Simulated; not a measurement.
# K4PbAs2, r2SCAN: a self-consistent calculation at fixed positions

Program: an electronic-structure code (development build), plane waves with its own PAW datasets. The cell is a known structure type with other elements put in, then strained and with its atoms displaced. It was generated, and needn't be a real material.

## Input

Lengths are in Å, energies in eV and positions fractional. Keys for the starting density, mixing and convergence are left out.

```yaml
crystal:
  lattice:
    - [5.773443, -0.012094, -1.2e-05]
    - [-2.897195, 4.975566, -0.039095]
    - [-2.890232, 1.590576, 9.298711]
  atoms:
    - { symbol: K, position: [0.229849, 0.798621, 0.625422] }
    - { symbol: K, position: [0.784825, 0.210681, 0.359806] }
    - { symbol: K, position: [0.384115, 0.584, 0.174587] }
    - { symbol: K, position: [0.606778, 0.38889, 0.815122] }
    - { symbol: Pb, position: [0.984981, 0.009497, 0.005043] }
    - { symbol: As, position: [0.077731, 0.939409, 0.256357] }
    - { symbol: As, position: [0.90299, 0.090218, 0.741148] }
kpoints:
  mp_grid: { grid: [4, 4, 2], shift: [0.0, 0.0, 0.0] }
magnetization:
  spin_polarized: false
scf:
  occupations: { method: gaussian, width: 0.0205 }
  lower_state_search: "off"
hamiltonian:
  pseudopotentials: { kind: paw }
  xc: r2scan
basis:
  ecutwfc: 500
```

## Result

- Free energy: -27821.1921 eV per cell, -3974.4560 eV per atom (its zero depends on the PAW datasets)
- Energy extrapolated to zero smearing: -27821.1913 eV per cell
- Valence electrons: 80
- k-points at the start of the run: 20
- Spin: not polarised

Electrons near each atom are the smooth valence density's integral over a sphere (radii in Å: K 1.40, Pb 1.40, As 1.40). The spheres may overlap, only waves up to 11 Å⁻¹ are summed, and the values aren't ionic charges.

| Atom | Electrons |
|---|---|
| K 1 | 7.83 |
| K 2 | 7.83 |
| K 3 | 7.85 |
| K 4 | 7.84 |
| Pb 5 | 12.28 |
| As 6 | 14.18 |
| As 7 | 14.06 |

Long-wave Fourier components of the smooth valence density, as its integral over the cell times exp(-iG·r), in electrons:

| h k l | d, Å | Re | Im |
|---|---|---|---|
| 0 0 1 | 9.311 | 7.59 | -0.69 |
| 1 -1 -1 | 4.916 | 25.1 | 5.78 |
| 0 1 0 | 4.905 | 26.1 | -3.84 |
| 1 0 0 | 4.899 | 24.5 | 1.95 |
| 1 -1 0 | 4.720 | 14.8 | 3.66 |
| 1 0 -1 | 4.705 | 14.7 | 3.03 |
| 0 1 1 | 4.659 | 11.1 | -1.80 |
| 0 0 2 | 4.655 | -24.6 | -1.72 |
| 0 1 -1 | 4.079 | -6.54 | -0.15 |
| 1 -1 -2 | 4.051 | -9.69 | 0.77 |
| 1 0 1 | 4.041 | -7.52 | -0.98 |
| 1 -1 1 | 3.741 | 11.8 | -2.09 |
| 1 0 -2 | 3.733 | 11.3 | -1.49 |
| 0 1 2 | 3.684 | 9.91 | 2.93 |

This state isn't known to be the ground state.
